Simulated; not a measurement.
# Cd2Cu2F8, r2SCAN with spin-orbit coupling: a self-consistent calculation at fixed positions

Program: an electronic-structure code (development build), plane waves with its own PAW datasets. The cell is strained, with displaced atoms. It was generated, and needn't be a real material.

## Input

Lengths are in Å, energies in eV and positions fractional. Keys for the starting density, mixing and convergence are left out.

```yaml
crystal:
  lattice:
    - [0.009558, 5.113689, 0.021799]
    - [5.245643, 0.009558, -0.025328]
    - [2.65213, 2.540511, -4.964617]
  atoms:
    - { symbol: Cd, position: [0.255954, 0.250145, 0.498406] }
    - { symbol: Cd, position: [0.755578, 0.752455, 0.505608] }
    - { symbol: Cu, position: [0.496072, 0.000225, 0.994846] }
    - { symbol: Cu, position: [0.995981, 0.501367, 0.003214] }
    - { symbol: F, position: [0.824634, 0.315059, 0.746975] }
    - { symbol: F, position: [0.311786, 0.431889, 0.749667] }
    - { symbol: F, position: [0.436342, 0.940357, 0.749745] }
    - { symbol: F, position: [0.937727, 0.810054, 0.749182] }
    - { symbol: F, position: [0.699384, 0.564585, 0.258518] }
    - { symbol: F, position: [0.18503, 0.694769, 0.249811] }
    - { symbol: F, position: [0.052774, 0.201034, 0.249511] }
    - { symbol: F, position: [0.57058, 0.046949, 0.25761] }
kpoints:
  mp_grid: { grid: [4, 4, 4], shift: [0.5, 0.5, 0.0] }
magnetization:
  noncollinear: true
  spin_orbit: true
scf:
  occupations: { method: fermi_dirac }
hamiltonian:
  pseudopotentials: { kind: paw_fr }
  xc: r2scan
basis:
  ecutwfc: 500
```

## Result

- Free energy: -36258.1434 eV per cell, -3021.5119 eV per atom (its zero depends on the PAW datasets)
- Energy extrapolated to zero smearing: -36258.0201 eV per cell
- Valence electrons: 134
- k-points at the start of the run: 32
- Spin: spinor wavefunctions, with every site's spin moment under 0.01 μB

Electrons near each atom are the smooth valence density's integral over a sphere (radii in Å: Cd 1.40, Cu 1.40, F 0.96). The spheres may overlap, only waves up to 11 Å⁻¹ are summed, and the values aren't ionic charges.

| Atom | Electrons |
|---|---|
| Cd 1 | 18.63 |
| Cd 2 | 18.71 |
| Cu 3 | 19.34 |
| Cu 4 | 19.58 |
| F 5 | 6.77 |
| F 6 | 6.76 |
| F 7 | 6.80 |
| F 8 | 6.79 |
| F 9 | 6.78 |
| F 10 | 6.78 |
| F 11 | 6.80 |
| F 12 | 6.76 |

Long-wave Fourier components of the smooth valence density, as its integral over the cell times exp(-iG·r), in electrons:

| h k l | d, Å | Re | Im |
|---|---|---|---|
| 0 0 1 | 4.963 | -0.86 | 0.64 |
| 0 1 1 | 4.657 | -0.07 | 0.95 |
| 0 1 0 | 4.619 | 0.19 | 0.46 |
| 1 0 0 | 4.562 | 1.24 | 0.62 |
| 1 0 1 | 4.530 | 0.78 | -1.72 |
| 1 1 1 | 3.668 | -7.91 | -2.39 |
| 1 -1 0 | 3.655 | -8.89 | -0.92 |
| 1 -1 -1 | 2.961 | -56.0 | -0.92 |
| 1 1 2 | 2.951 | -53.7 | 0.93 |
| 1 1 0 | 2.949 | -56.6 | 0.02 |
| 1 -1 1 | 2.925 | -54.1 | 1.09 |
| 0 1 2 | 2.811 | 1.17 | 1.28 |
| 1 0 -1 | 2.789 | -0.06 | 0.52 |
| 0 1 -1 | 2.786 | -0.22 | -0.56 |

A later search on this cell and these settings reached a state 89 meV per atom lower, so the state above isn't the ground state.
